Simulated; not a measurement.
# Ir3K, r2SCAN: a self-consistent calculation at fixed positions

Program: an electronic-structure code (development build), plane waves with its own PAW datasets. The cell is a known structure type with other elements put in, at an estimated volume. It was generated, and needn't be a real material.

## Input

Lengths are in Å, energies in eV and positions fractional. Keys for the starting density, mixing and convergence are left out.

```yaml
crystal:
  lattice:
    - [4.25207811, 0.0, 0.0]
    - [0.0, 4.25207811, 0.0]
    - [0.0, 0.0, 4.25207811]
  atoms:
    - { symbol: Ir, position: [0.0, 0.5, 0.5] }
    - { symbol: Ir, position: [0.5, 0.0, 0.5] }
    - { symbol: Ir, position: [0.5, 0.5, 0.0] }
    - { symbol: K, position: [0.0, 0.0, 0.0] }
kpoints:
  mp_grid: { grid: [4, 4, 4], shift: [0.5, 0.5, 0.5] }
magnetization:
  spin_polarized: false
scf:
  occupations: { method: fermi_dirac }
  lower_state_search: "off"
hamiltonian:
  pseudopotentials: { kind: paw }
  xc: r2scan
basis:
  ecutwfc: 500
```

## Result

- Free energy: -37382.9770 eV per cell, -9345.7443 eV per atom (its zero depends on the PAW datasets)
- Energy extrapolated to zero smearing: -37382.8888 eV per cell
- Valence electrons: 60
- k-points at the start of the run: 4
- Spin: not polarised

Electrons near each atom are the smooth valence density's integral over a sphere (radii in Å: Ir 1.40, K 1.40). The spheres may overlap, only waves up to 11 Å⁻¹ are summed, and the values aren't ionic charges.

| Atom | Electrons |
|---|---|
| Ir 1 | 15.62 |
| Ir 2 | 15.62 |
| Ir 3 | 15.62 |
| K 4 | 8.20 |

Long-wave Fourier components of the smooth valence density, as its integral over the cell times exp(-iG·r), in electrons:

| h k l | d, Å | Re | Im |
|---|---|---|---|
| 0 0 1 | 4.252 | -6.26 | 0.00 |
| 0 1 0 | 4.252 | -6.26 | 0.00 |
| 1 0 0 | 4.252 | -6.26 | 0.00 |
| 0 1 1 | 3.007 | -4.88 | 0.00 |
| 0 1 -1 | 3.007 | -4.88 | 0.00 |
| 1 0 1 | 3.007 | -4.88 | 0.00 |
| 1 0 -1 | 3.007 | -4.88 | 0.00 |
| 1 1 0 | 3.007 | -4.88 | 0.00 |
| 1 -1 0 | 3.007 | -4.88 | 0.00 |
| 1 1 1 | 2.455 | 27.6 | 0.00 |
| 1 1 -1 | 2.455 | 27.6 | 0.00 |
| 1 -1 1 | 2.455 | 27.6 | 0.00 |
| 1 -1 -1 | 2.455 | 27.6 | 0.00 |
| 0 0 2 | 2.126 | 22.3 | 0.00 |

This state isn't known to be the ground state.
